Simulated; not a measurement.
# Tl2Au6Rb4, r2SCAN: a self-consistent calculation at fixed positions

Program: an electronic-structure code (development build), plane waves with its own PAW datasets. The cell matches entry 4302645 of the Crystallography Open Database, at 1.008 times its volume per atom.

## Input

Lengths are in Å, energies in eV and positions fractional. Keys for the starting density, mixing and convergence are left out.

```yaml
crystal:
  lattice:
    - [5.673817, 0.0, 0.0]
    - [0.0, 6.758335, 0.0]
    - [0.0, 0.0, 9.06722]
  atoms:
    - { symbol: Tl, position: [0.25, 0.5, 0.57444] }
    - { symbol: Tl, position: [0.75, 0.5, 0.42556] }
    - { symbol: Au, position: [0.25, 0.20949, 0.78478] }
    - { symbol: Au, position: [0.25, 0.79051, 0.78478] }
    - { symbol: Au, position: [0.75, 0.79051, 0.21522] }
    - { symbol: Au, position: [0.75, 0.20949, 0.21522] }
    - { symbol: Au, position: [0.0, 0.0, 0.0] }
    - { symbol: Au, position: [0.5, 0.0, 0.0] }
    - { symbol: Rb, position: [0.25, 0.0, 0.3741] }
    - { symbol: Rb, position: [0.75, 0.0, 0.6259] }
    - { symbol: Rb, position: [0.25, 0.5, 0.1328] }
    - { symbol: Rb, position: [0.75, 0.5, 0.8672] }
kpoints:
  mp_grid: { grid: [3, 3, 2], shift: [0.0, 0.5, 0.0] }
magnetization:
  spin_polarized: false
scf:
  occupations: { method: fermi_dirac }
  lower_state_search: "off"
hamiltonian:
  pseudopotentials: { kind: paw }
  xc: r2scan
basis:
  ecutwfc: 500
```

## Result

- Free energy: -115014.1128 eV per cell, -9584.5094 eV per atom (its zero depends on the PAW datasets)
- Energy extrapolated to zero smearing: -115014.0880 eV per cell
- Valence electrons: 176
- k-points at the start of the run: 8
- Spin: not polarised

Electrons near each atom are the smooth valence density's integral over a sphere (radii in Å: Tl 1.40, Au 1.40, Rb 1.40). The spheres may overlap, only waves up to 11 Å⁻¹ are summed, and the values aren't ionic charges.

| Atom | Electrons |
|---|---|
| Tl 1 | 11.36 |
| Tl 2 | 11.36 |
| Au 3 | 17.89 |
| Au 4 | 17.89 |
| Au 5 | 17.89 |
| Au 6 | 17.89 |
| Au 7 | 17.86 |
| Au 8 | 17.86 |
| Rb 9 | 7.47 |
| Rb 10 | 7.47 |
| Rb 11 | 7.47 |
| Rb 12 | 7.47 |

Long-wave Fourier components of the smooth valence density, as its integral over the cell times exp(-iG·r), in electrons:

| h k l | d, Å | Re | Im |
|---|---|---|---|
| 0 0 1 | 9.067 | 29.5 | 0.00 |
| 0 1 0 | 6.758 | 28.9 | 0.00 |
| 0 1 1 | 5.419 | 36.4 | 0.00 |
| 0 1 -1 | 5.419 | 36.4 | 0.00 |
| 1 0 1 | 4.810 | 51.8 | 0.00 |
| 1 0 -1 | 4.810 | -51.8 | 0.00 |
| 0 0 2 | 4.534 | -14.8 | 0.00 |
| 1 1 1 | 3.919 | 6.30 | 0.00 |
| 1 1 -1 | 3.919 | -6.30 | 0.00 |
| 1 -1 1 | 3.919 | 6.30 | 0.00 |
| 1 -1 -1 | 3.919 | -6.30 | 0.00 |
| 0 1 2 | 3.765 | 5.81 | 0.00 |
| 0 1 -2 | 3.765 | 5.81 | 0.00 |
| 1 0 2 | 3.542 | 9.44 | 0.00 |

This state isn't known to be the ground state.
